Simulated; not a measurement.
# V4O10Na2, PBE: a self-consistent calculation at fixed positions

Program: an electronic-structure code (development build), plane waves with its own PAW datasets. The cell is strained, with displaced atoms. It was generated, and needn't be a real material.

## Input

Lengths are in Å, energies in eV and positions fractional. Keys for the starting density, mixing and convergence are left out.

```yaml
crystal:
  lattice:
    - [11.34303085, 0.01300102, 0.0252104]
    - [0.00414939, 3.61784384, 0.00448892]
    - [0.01069843, 0.00596865, 4.79586246]
  atoms:
    - { symbol: V, position: [0.09910142, 0.7459451, 0.61385717] }
    - { symbol: V, position: [0.39906027, 0.72831484, 0.5920492] }
    - { symbol: V, position: [0.59616346, 0.24722793, 0.38986083] }
    - { symbol: V, position: [0.90913345, 0.24099221, 0.38192366] }
    - { symbol: O, position: [0.25153018, 0.75905322, 0.48298896] }
    - { symbol: O, position: [0.75285288, 0.25280423, 0.51043035] }
    - { symbol: O, position: [0.11695283, 0.75623812, 0.9317123] }
    - { symbol: O, position: [0.38648659, 0.75546123, 0.92987196] }
    - { symbol: O, position: [0.61088918, 0.24510419, 0.05027512] }
    - { symbol: O, position: [0.88895555, 0.24377212, 0.04909655] }
    - { symbol: O, position: [0.0761347, 0.23621277, 0.49281758] }
    - { symbol: O, position: [0.42617099, 0.23544643, 0.4800112] }
    - { symbol: O, position: [0.57000026, 0.75138061, 0.50275468] }
    - { symbol: O, position: [0.92811477, 0.7654077, 0.50808393] }
    - { symbol: Na, position: [0.24823005, 0.24348214, 0.13818175] }
    - { symbol: Na, position: [0.75139039, 0.7510307, 0.86504813] }
kpoints:
  mp_grid: { grid: [2, 5, 4], shift: [0.0, 0.5, 0.0] }
magnetization:
  spin_polarized: false
scf:
  occupations: { method: methfessel_paxton, width: 0.148 }
  lower_state_search: "off"
hamiltonian:
  pseudopotentials: { kind: paw }
  xc: pbe
basis:
  ecutwfc: 420
```

## Result

- Free energy: -20309.1860 eV per cell, -1269.3241 eV per atom (its zero depends on the PAW datasets)
- Energy extrapolated to zero smearing: -20309.1842 eV per cell
- Valence electrons: 130
- k-points at the start of the run: 22
- Spin: not polarised

Electrons near each atom are the smooth valence density's integral over a sphere (radii in Å: V 1.40, O 0.95, Na 1.40). The spheres may overlap, only waves up to 11 Å⁻¹ are summed, and the values aren't ionic charges.

| Atom | Electrons |
|---|---|
| V 1 | 14.45 |
| V 2 | 14.25 |
| V 3 | 13.93 |
| V 4 | 14.06 |
| O 5 | 5.78 |
| O 6 | 5.70 |
| O 7 | 5.82 |
| O 8 | 5.69 |
| O 9 | 5.68 |
| O 10 | 5.71 |
| O 11 | 5.77 |
| O 12 | 5.77 |
| O 13 | 5.76 |
| O 14 | 5.76 |
| Na 15 | 8.28 |
| Na 16 | 8.26 |

Long-wave Fourier components of the smooth valence density, as the integral over the cell of the density times exp(-iG·r), in electrons:

| h k l | d, Å | Re | Im |
|---|---|---|---|
| 1 0 0 | 11.343 | 0.36 | -1.32 |
| 2 0 0 | 5.671 | 5.03 | 0.05 |
| 0 0 1 | 4.796 | -34.5 | -0.79 |
| 1 0 1 | 4.424 | 7.38 | 2.46 |
| 1 0 -1 | 4.410 | -5.88 | 0.47 |
| 3 0 0 | 3.781 | 0.00 | 0.81 |
| 2 0 1 | 3.670 | -17.5 | -1.83 |
| 2 0 -1 | 3.654 | -19.4 | 0.68 |
| 0 1 0 | 3.618 | 1.87 | -0.04 |
| 1 1 0 | 3.449 | 21.6 | 0.16 |
| 1 -1 0 | 3.445 | -18.6 | 0.69 |
| 2 1 0 | 3.053 | -0.24 | -1.63 |
| 2 -1 0 | 3.047 | 0.71 | 1.15 |
| 3 0 1 | 2.976 | 34.1 | 0.47 |

This state isn't known to be the ground state.
